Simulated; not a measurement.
# Te8In8Br8, a composed functional: a self-consistent calculation at fixed positions

Program: an electronic-structure code (development build), plane waves with its own PAW datasets. The cell is a crystal's, with a point defect. It was generated, and needn't be a real material.

## Input

Lengths are in Å, energies in eV and positions fractional. Keys for the starting density, mixing and convergence are left out.

```yaml
crystal:
  lattice:
    - [3.801453, 0.008765, -7.59707]
    - [-0.088932, 7.795413, -0.055496]
    - [10.900481, -0.181301, 7.72756]
  atoms:
    - { symbol: Te, position: [0.155705, 0.135604, 0.602882] }
    - { symbol: Te, position: [0.633622, 0.130345, 0.102741] }
    - { symbol: Te, position: [0.357775, 0.618606, 0.393494] }
    - { symbol: Te, position: [0.801982, 0.622844, 0.891385] }
    - { symbol: Te, position: [0.355695, 0.834795, 0.892145] }
    - { symbol: Te, position: [0.836788, 0.883683, 0.400517] }
    - { symbol: Te, position: [0.164954, 0.351936, 0.099895] }
    - { symbol: Te, position: [0.656134, 0.376115, 0.61671] }
    - { symbol: In, position: [0.36488, 0.30291, 0.485719] }
    - { symbol: In, position: [0.849884, 0.292559, 0.980312] }
    - { symbol: In, position: [0.109268, 0.792837, 0.5098] }
    - { symbol: Br, position: [0.628781, 0.800658, 0.007662] }
    - { symbol: In, position: [0.118865, 0.693373, 0.00389] }
    - { symbol: In, position: [0.612878, 0.715832, 0.520684] }
    - { symbol: In, position: [0.369694, 0.164349, 0.999291] }
    - { symbol: In, position: [0.878827, 0.226438, 0.477809] }
    - { symbol: Br, position: [0.426195, 0.095451, 0.346601] }
    - { symbol: Br, position: [0.93522, 0.087988, 0.856162] }
    - { symbol: Br, position: [0.082943, 0.575516, 0.652473] }
    - { symbol: Br, position: [0.584287, 0.596697, 0.159523] }
    - { symbol: Br, position: [0.071781, 0.895875, 0.172559] }
    - { symbol: Br, position: [0.5711, 0.870222, 0.670561] }
    - { symbol: Br, position: [0.390626, 0.383317, 0.8275] }
    - { symbol: In, position: [0.912129, 0.395933, 0.334631] }
kpoints:
  mp_grid: { grid: [2, 3, 2], shift: [0.5, 0.5, 0.5] }
magnetization:
  spin_polarized: false
scf:
  occupations: { method: gaussian, width: 0.2929 }
  lower_state_search: "off"
hamiltonian:
  pseudopotentials: { kind: paw }
  xc: { exchange: r2scan, correlation: pbesol }
basis:
  ecutwfc: 500
```

## Result

- Free energy: -123400.7790 eV per cell, -5141.6991 eV per atom (its zero depends on the PAW datasets)
- Energy extrapolated to zero smearing: -123400.6469 eV per cell
- Valence electrons: 288
- k-points at the start of the run: 6
- Spin: not polarised

Electrons near each atom are the smooth valence density's integral over a sphere (radii in Å: Te 1.40, In 1.40, Br 1.40). The spheres may overlap, only waves up to 11 Å⁻¹ are summed, and the values aren't ionic charges.

| Atom | Electrons |
|---|---|
| Te 1 | 14.10 |
| Te 2 | 14.18 |
| Te 3 | 14.13 |
| Te 4 | 14.02 |
| Te 5 | 14.00 |
| Te 6 | 14.15 |
| Te 7 | 14.08 |
| Te 8 | 14.06 |
| In 9 | 11.38 |
| In 10 | 11.35 |
| In 11 | 11.35 |
| Br 12 | 6.13 |
| In 13 | 11.23 |
| In 14 | 11.47 |
| In 15 | 11.47 |
| In 16 | 11.59 |
| Br 17 | 6.11 |
| Br 18 | 6.14 |
| Br 19 | 6.08 |
| Br 20 | 6.07 |
| Br 21 | 6.04 |
| Br 22 | 6.18 |
| Br 23 | 6.04 |
| In 24 | 11.38 |

Long-wave Fourier components of the smooth valence density, as the integral over the cell of the density times exp(-iG·r), in electrons:

| h k l | d, Å | Re | Im |
|---|---|---|---|
| 0 0 1 | 13.203 | -8.43 | -2.73 |
| 1 0 0 | 8.396 | 1.22 | 0.57 |
| 0 1 0 | 7.793 | -8.25 | -9.19 |
| 1 0 -1 | 7.630 | -4.25 | 2.10 |
| 0 1 -1 | 6.792 | 11.1 | -1.69 |
| 1 0 1 | 6.642 | -2.69 | -8.62 |
| 0 1 1 | 6.633 | -3.52 | -3.62 |
| 0 0 2 | 6.601 | 86.5 | 7.66 |
| 1 -1 0 | 5.717 | -2.74 | 0.96 |
| 1 1 0 | 5.707 | 0.36 | -9.03 |
| 1 0 -2 | 5.622 | 10.3 | -10.3 |
| 1 1 -1 | 5.490 | -48.5 | 0.64 |
| 1 -1 -1 | 5.415 | -52.0 | -13.3 |
| 0 1 -2 | 5.105 | 41.3 | -0.24 |

This state isn't known to be the ground state.
